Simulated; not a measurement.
# LaCo2As2, r2SCAN: a self-consistent calculation at fixed positions

Program: an electronic-structure code (development build), plane waves with its own PAW datasets. The cell is a known structure type with other elements put in, then strained and with its atoms displaced. It was generated, and needn't be a real material.

## Input

Lengths are in Å, energies in eV and positions fractional. Keys for the starting density, mixing and convergence are left out.

```yaml
crystal:
  lattice:
    - [-0.010251, 4.098825, -0.115249]
    - [3.856897, -0.010251, 0.023109]
    - [1.889468, 2.213128, -5.80255]
  atoms:
    - { symbol: La, position: [0.039098, 0.001098, 0.002119] }
    - { symbol: Co, position: [0.725337, 0.267831, 0.500764] }
    - { symbol: Co, position: [0.259021, 0.75993, 0.492662] }
    - { symbol: As, position: [0.333798, 0.361082, 0.314851] }
    - { symbol: As, position: [0.620981, 0.671073, 0.713367] }
kpoints:
  mp_grid: { grid: [5, 5, 3], shift: [0.0, 0.5, 0.5] }
magnetization:
  spin_polarized: false
scf:
  occupations: { method: fermi_dirac }
  lower_state_search: "off"
hamiltonian:
  pseudopotentials: { kind: paw }
  xc: r2scan
basis:
  ecutwfc: 500
```

## Result

- Free energy: -26260.0366 eV per cell, -5252.0073 eV per atom (its zero depends on the PAW datasets)
- Energy extrapolated to zero smearing: -26259.9443 eV per cell
- Valence electrons: 75
- k-points at the start of the run: 38
- Spin: not polarised

Electrons near each atom are the smooth valence density's integral over a sphere (radii in Å: La 1.40, Co 1.39, As 1.40). The spheres may overlap, only waves up to 11 Å⁻¹ are summed, and the values aren't ionic charges.

| Atom | Electrons |
|---|---|
| La 1 | 8.16 |
| Co 2 | 17.11 |
| Co 3 | 17.18 |
| As 4 | 14.65 |
| As 5 | 14.46 |

Long-wave Fourier components of the smooth valence density, as its integral over the cell times exp(-iG·r), in electrons:

| h k l | d, Å | Re | Im |
|---|---|---|---|
| 0 0 1 | 5.749 | -31.4 | -0.01 |
| 1 0 1 | 3.928 | -4.99 | -2.07 |
| 1 0 0 | 3.788 | -11.7 | -3.57 |
| 0 1 0 | 3.669 | -8.05 | 1.32 |
| 0 1 1 | 3.644 | -6.86 | 2.40 |
| 1 0 2 | 2.881 | 21.1 | -1.82 |
| 0 0 2 | 2.875 | 12.7 | 3.73 |
| 1 -1 0 | 2.814 | -1.99 | 0.53 |
| 1 1 1 | 2.801 | -1.83 | -1.41 |
| 0 1 -1 | 2.735 | 21.4 | -0.19 |
| 1 0 -1 | 2.721 | 23.5 | 3.36 |
| 0 1 2 | 2.703 | 18.3 | -4.88 |
| 1 -1 1 | 2.576 | 18.9 | 1.83 |
| 1 1 2 | 2.549 | 20.0 | 0.11 |

This state isn't known to be the ground state.
